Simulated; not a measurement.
# Hg2O4, PBE: a self-consistent calculation at fixed positions

Program: an electronic-structure code (development build), plane waves with its own PAW datasets. The cell is strained, with displaced atoms. It was generated, and needn't be a real material.

## Input

Lengths are in Å, energies in eV and positions fractional. Keys for the starting density, mixing and convergence are left out.

```yaml
crystal:
  lattice:
    - [2.213462, 2.702215, 0.006144]
    - [2.241843, -2.725455, -0.011532]
    - [2.228126, -0.033198, -6.65955]
  atoms:
    - { symbol: Hg, position: [0.979103, 0.98858, 0.013] }
    - { symbol: Hg, position: [0.004234, 0.018638, 0.492818] }
    - { symbol: O, position: [0.463706, 0.492974, 0.348547] }
    - { symbol: O, position: [0.49336, 0.477934, 0.852288] }
    - { symbol: O, position: [0.539249, 0.519309, 0.125169] }
    - { symbol: O, position: [0.528577, 0.504182, 0.64395] }
kpoints:
  mp_grid: { grid: [5, 5, 3], shift: [0.0, 0.5, 0.0] }
magnetization:
  spin_polarized: false
scf:
  occupations: { method: fermi_dirac }
  lower_state_search: "off"
hamiltonian:
  pseudopotentials: { kind: paw }
  xc: pbe
basis:
  ecutwfc: 420
```

## Result

- Free energy: -29884.7925 eV per cell, -4980.7987 eV per atom (its zero depends on the PAW datasets)
- Energy extrapolated to zero smearing: -29884.7839 eV per cell
- Valence electrons: 64
- k-points at the start of the run: 38
- Spin: not polarised

Electrons near each atom are the smooth valence density's integral over a sphere (radii in Å: Hg 1.40, O 0.95). The spheres may overlap, only waves up to 11 Å⁻¹ are summed, and the values aren't ionic charges.

| Atom | Electrons |
|---|---|
| Hg 1 | 18.71 |
| Hg 2 | 18.63 |
| O 3 | 5.62 |
| O 4 | 5.68 |
| O 5 | 5.66 |
| O 6 | 5.68 |

Long-wave Fourier components of the smooth valence density, as its integral over the cell times exp(-iG·r), in electrons:

| h k l | d, Å | Re | Im |
|---|---|---|---|
| 0 0 1 | 6.657 | 0.55 | -1.90 |
| 0 1 1 | 3.354 | 0.25 | 0.59 |
| 0 1 0 | 3.346 | 8.49 | -0.77 |
| 0 0 2 | 3.328 | 23.1 | -1.24 |
| 1 0 0 | 3.321 | 8.70 | 2.11 |
| 1 0 1 | 3.315 | -1.06 | 0.73 |
| 0 1 2 | 2.736 | 27.4 | -0.91 |
| 0 1 -1 | 2.723 | -0.95 | 3.91 |
| 1 0 -1 | 2.716 | -0.20 | 4.30 |
| 1 -1 0 | 2.714 | 38.3 | 0.94 |
| 1 0 2 | 2.708 | 28.6 | 0.70 |
| 1 -1 -1 | 2.519 | -0.63 | 0.18 |
| 1 -1 1 | 2.507 | 1.46 | -1.99 |
| 1 1 1 | 2.228 | 0.21 | 1.79 |

This state isn't known to be the ground state.
